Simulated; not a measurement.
# Co2Y2Fe3Al3, r2SCAN: a self-consistent calculation at fixed positions

Program: an electronic-structure code (development build), plane waves with its own PAW datasets. The cell is a stack of two films. It was generated, and needn't be a real material.

## Input

Lengths are in Å, energies in eV and positions fractional. Keys for the starting density, mixing and convergence are left out.

```yaml
crystal:
  lattice:
    - [3.139643, -0.022551, -0.034487]
    - [-0.022551, 3.229703, -0.018366]
    - [-0.177791, -0.09468, 16.224618]
  atoms:
    - { symbol: Co, position: [0.877165, 0.177266, 0.065438], spin: 3.0 }
    - { symbol: Co, position: [0.983879, 0.161599, 0.297661], spin: -3.0 }
    - { symbol: "Y", position: [0.440873, 0.70553, 0.164123] }
    - { symbol: "Y", position: [0.447676, 0.77575, 0.407957] }
    - { symbol: Fe, position: [0.02579, 0.441264, 0.606589], spin: 4.0 }
    - { symbol: Fe, position: [0.02458, 0.426132, 0.790035], spin: -4.0 }
    - { symbol: Fe, position: [0.967338, 0.421717, 0.932492], spin: 4.0 }
    - { symbol: Al, position: [0.50377, 0.996631, 0.547127] }
    - { symbol: Al, position: [0.519287, 0.974507, 0.689232] }
    - { symbol: Al, position: [0.545423, 0.980711, 0.852398] }
kpoints:
  mp_grid: { grid: [6, 6, 2], shift: [0.0, 0.0, 0.5] }
magnetization:
  spin_polarized: true
scf:
  occupations: { method: fermi_dirac }
hamiltonian:
  pseudopotentials: { kind: paw }
  xc: r2scan
basis:
  ecutwfc: 500
```

## Result

- Free energy: -33056.7570 eV per cell, -3305.6757 eV per atom (its zero depends on the PAW datasets)
- Energy extrapolated to zero smearing: -33056.6360 eV per cell
- Valence electrons: 113
- k-points at the start of the run: 36
- Spin: collinear
- Total spin moment of the cell: about -4.6 μB

Electrons near each atom are the smooth valence density's integral over a sphere (radii in Å: Co 1.39, Y 1.40, Fe 1.40, Al 1.40). The spheres may overlap, only waves up to 11 Å⁻¹ are summed, and the values aren't ionic charges. The spin moments are the program's own, from other spheres that don't overlap.

| Atom | Electrons | Spin moment, μB |
|---|---|---|
| Co 1 | 16.52 | -1.57 |
| Co 2 | 16.42 | -1.51 |
| Y 3 | 9.09 | 0.21 |
| Y 4 | 9.22 | 0.21 |
| Fe 5 | 15.87 | 1.92 |
| Fe 6 | 15.89 | -2.15 |
| Fe 7 | 15.60 | -2.75 |
| Al 8 | 2.73 | 0.01 |
| Al 9 | 2.38 | -0.01 |
| Al 10 | 2.61 | 0.07 |

Long-wave Fourier components of the smooth valence density, as its integral over the cell times exp(-iG·r), in electrons:

| h k l | d, Å | Re | Im |
|---|---|---|---|
| 0 0 1 | 16.221 | 10.9 | -0.40 |
| 0 0 2 | 8.110 | -3.26 | 0.80 |
| 0 0 3 | 5.407 | 9.33 | 3.83 |
| 0 0 4 | 4.055 | -11.6 | -21.3 |
| 0 0 5 | 3.244 | 4.89 | 2.40 |
| 0 1 0 | 3.229 | -18.1 | -26.9 |
| 0 1 -1 | 3.174 | -4.70 | 15.7 |
| 0 1 1 | 3.160 | 0.19 | -40.3 |
| 1 0 0 | 3.139 | 44.5 | 5.48 |
| 1 0 -1 | 3.094 | 7.15 | -1.59 |
| 1 0 1 | 3.069 | 14.8 | 24.6 |
| 0 1 -2 | 3.012 | -0.86 | 1.26 |
| 0 1 2 | 2.988 | -0.94 | 0.25 |
| 1 0 -2 | 2.949 | -6.48 | 4.44 |

This state isn't known to be the ground state.
